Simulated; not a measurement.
# Ge4Zr2, HSE06: a self-consistent calculation at fixed positions

Program: an electronic-structure code (development build), plane waves with its own PAW datasets. The cell is a known structure type with other elements put in, then strained and with its atoms displaced. It was generated, and needn't be a real material.

## Input

Lengths are in Å, energies in eV and positions fractional. Keys for the starting density, mixing and convergence are left out.

```yaml
crystal:
  lattice:
    - [0.008423, 3.999449, 0.086312]
    - [6.345043, -1.986128, -0.064484]
    - [0.01364, -0.089099, -4.159463]
  atoms:
    - { symbol: Ge, position: [0.001137, 0.988838, 0.045729] }
    - { symbol: Ge, position: [0.134734, 0.33573, 0.433032] }
    - { symbol: Ge, position: [0.863567, 0.631793, 0.481562] }
    - { symbol: Ge, position: [0.585498, 0.014802, 0.457806] }
    - { symbol: Zr, position: [0.357228, 0.665908, 0.983182] }
    - { symbol: Zr, position: [0.618262, 0.313305, 0.02664] }
kpoints:
  mp_grid: { grid: [3, 2, 3], shift: [0, 0, 0] }
magnetization:
  spin_polarized: false
scf:
  occupations: { method: fermi_dirac }
hamiltonian:
  pseudopotentials: { kind: paw }
  xc: hse06
basis:
  ecutwfc: 420
```

## Result

The hybrid ran on the mesh above. Its free energy and density were then corrected to a 5×3×4 mesh, by adding the change that a PBE run showed between the two meshes.

- Free energy: -25556.2551 eV per cell, -4259.3758 eV per atom (its zero depends on the PAW datasets)
- Valence electrons: 80
- k-points at the start of the run: 10
- Spin: not polarised

Electrons near each atom are the smooth valence density's integral over a sphere (radii in Å: Ge 1.40, Zr 1.40). The spheres may overlap, only waves up to 11 Å⁻¹ are summed, and the values aren't ionic charges.

| Atom | Electrons |
|---|---|
| Ge 1 | 13.07 |
| Ge 2 | 13.31 |
| Ge 3 | 13.14 |
| Ge 4 | 13.13 |
| Zr 5 | 10.09 |
| Zr 6 | 10.31 |

Long-wave Fourier components of the smooth valence density, as its integral over the cell times exp(-iG·r), in electrons:

| h k l | d, Å | Re | Im |
|---|---|---|---|
| 0 1 0 | 6.349 | 1.22 | -2.43 |
| 0 0 1 | 4.157 | -5.68 | -12.6 |
| 1 0 0 | 3.817 | 5.66 | 4.76 |
| 1 -1 0 | 3.807 | 0.39 | 3.27 |
| 0 1 1 | 3.488 | 1.13 | -0.75 |
| 0 1 -1 | 3.467 | 10.3 | 4.35 |
| 0 2 0 | 3.175 | 6.66 | -2.57 |
| 1 1 0 | 2.912 | -6.37 | 5.75 |
| 1 -2 0 | 2.900 | -5.32 | 4.70 |
| 1 -1 -1 | 2.870 | 7.75 | -1.95 |
| 1 0 -1 | 2.868 | -2.86 | -2.55 |
| 1 0 1 | 2.758 | -1.94 | -9.14 |
| 1 -1 1 | 2.749 | 11.6 | -4.98 |
| 0 2 1 | 2.531 | 2.06 | 1.02 |

This state isn't known to be the ground state.
